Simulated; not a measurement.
# GdAgK2F6, PBE +U: a self-consistent calculation at fixed positions

Program: an electronic-structure code (development build), plane waves with its own PAW datasets. The cell is a known structure type with other elements put in, at an estimated volume. It was generated, and needn't be a real material.

## Input

Lengths are in Å, energies in eV and positions fractional. Keys for the starting density, mixing and convergence are left out.

```yaml
crystal:
  lattice:
    - [0.0, 4.5844045, 4.5844045]
    - [4.5844045, 0.0, 4.5844045]
    - [4.5844045, 4.5844045, 0.0]
  atoms:
    - { symbol: Gd, position: [0.0, 0.0, 0.0], spin: 7.0 }
    - { symbol: Ag, position: [0.5, 0.5, 0.5] }
    - { symbol: K, position: [0.25, 0.25, 0.25] }
    - { symbol: K, position: [0.75, 0.75, 0.75] }
    - { symbol: F, position: [0.754122427, 0.245877573, 0.245877573] }
    - { symbol: F, position: [0.245877573, 0.754122427, 0.754122427] }
    - { symbol: F, position: [0.245877573, 0.754122427, 0.245877573] }
    - { symbol: F, position: [0.754122427, 0.245877573, 0.754122427] }
    - { symbol: F, position: [0.245877573, 0.245877573, 0.754122427] }
    - { symbol: F, position: [0.754122427, 0.754122427, 0.245877573] }
kpoints:
  mp_grid: { grid: [4, 4, 4], shift: [0.0, 0.0, 0.0] }
magnetization:
  spin_polarized: true
scf:
  occupations: { method: gaussian, width: 0.0123 }
hamiltonian:
  pseudopotentials: { kind: paw }
  xc: pbe
  hubbard:
    projectors: all-electron-ortho-atomic
    sites: [{ species: Gd, l: f, u_eff: 4.36 }]
basis:
  ecutwfc: 420
```

## Result

- Free energy: -24860.0388 eV per cell, -2486.0039 eV per atom (its zero depends on the PAW datasets)
- Energy extrapolated to zero smearing: -24860.0388 eV per cell
- Valence electrons: 97
- k-points at the start of the run: 8
- Spin: collinear
- Total spin moment of the cell: about 7.0 μB

Electrons near each atom are the smooth valence density's integral over a sphere (radii in Å: Gd 1.40, Ag 1.40, K 1.40, F 0.96). The spheres may overlap, only waves up to 11 Å⁻¹ are summed, and the values aren't ionic charges. The spin moments are the program's own, from other spheres that don't overlap.

| Atom | Electrons | Spin moment, μB |
|---|---|---|
| Gd 1 | 15.75 | 6.83 |
| Ag 2 | 17.95 | 0.00 |
| K 3 | 7.77 | 0.00 |
| K 4 | 7.77 | 0.00 |
| F 5 | 6.69 | 0.00 |
| F 6 | 6.69 | 0.00 |
| F 7 | 6.69 | 0.00 |
| F 8 | 6.69 | 0.00 |
| F 9 | 6.69 | 0.00 |
| F 10 | 6.69 | 0.00 |

Eigenvalues of the Hubbard occupation matrices (spin up; spin down):

- Gd 1 4f: 1.00 1.00 1.00 1.00 1.00 1.00 1.00; 0.00 0.01 0.01 0.01 0.02 0.02 0.02

Long-wave Fourier components of the smooth valence density, as its integral over the cell times exp(-iG·r), in electrons:

| h k l | d, Å | Re | Im |
|---|---|---|---|
| 0 0 1 | 5.294 | -1.04 | 0.00 |
| 0 1 0 | 5.294 | -1.04 | 0.00 |
| 1 0 0 | 5.294 | -1.04 | 0.00 |
| 1 1 1 | 5.294 | -1.04 | 0.00 |
| 0 1 1 | 4.584 | 28.9 | 0.00 |
| 1 0 1 | 4.584 | 28.9 | 0.00 |
| 1 1 0 | 4.584 | 28.9 | 0.00 |
| 0 1 -1 | 3.242 | 23.7 | 0.00 |
| 1 0 -1 | 3.242 | 23.7 | 0.00 |
| 1 1 2 | 3.242 | 23.7 | 0.00 |
| 1 -1 0 | 3.242 | 23.7 | 0.00 |
| 1 2 1 | 3.242 | 23.7 | 0.00 |
| 2 1 1 | 3.242 | 23.7 | 0.00 |
| 0 1 2 | 2.764 | -2.53 | 0.00 |

This state isn't known to be the ground state.
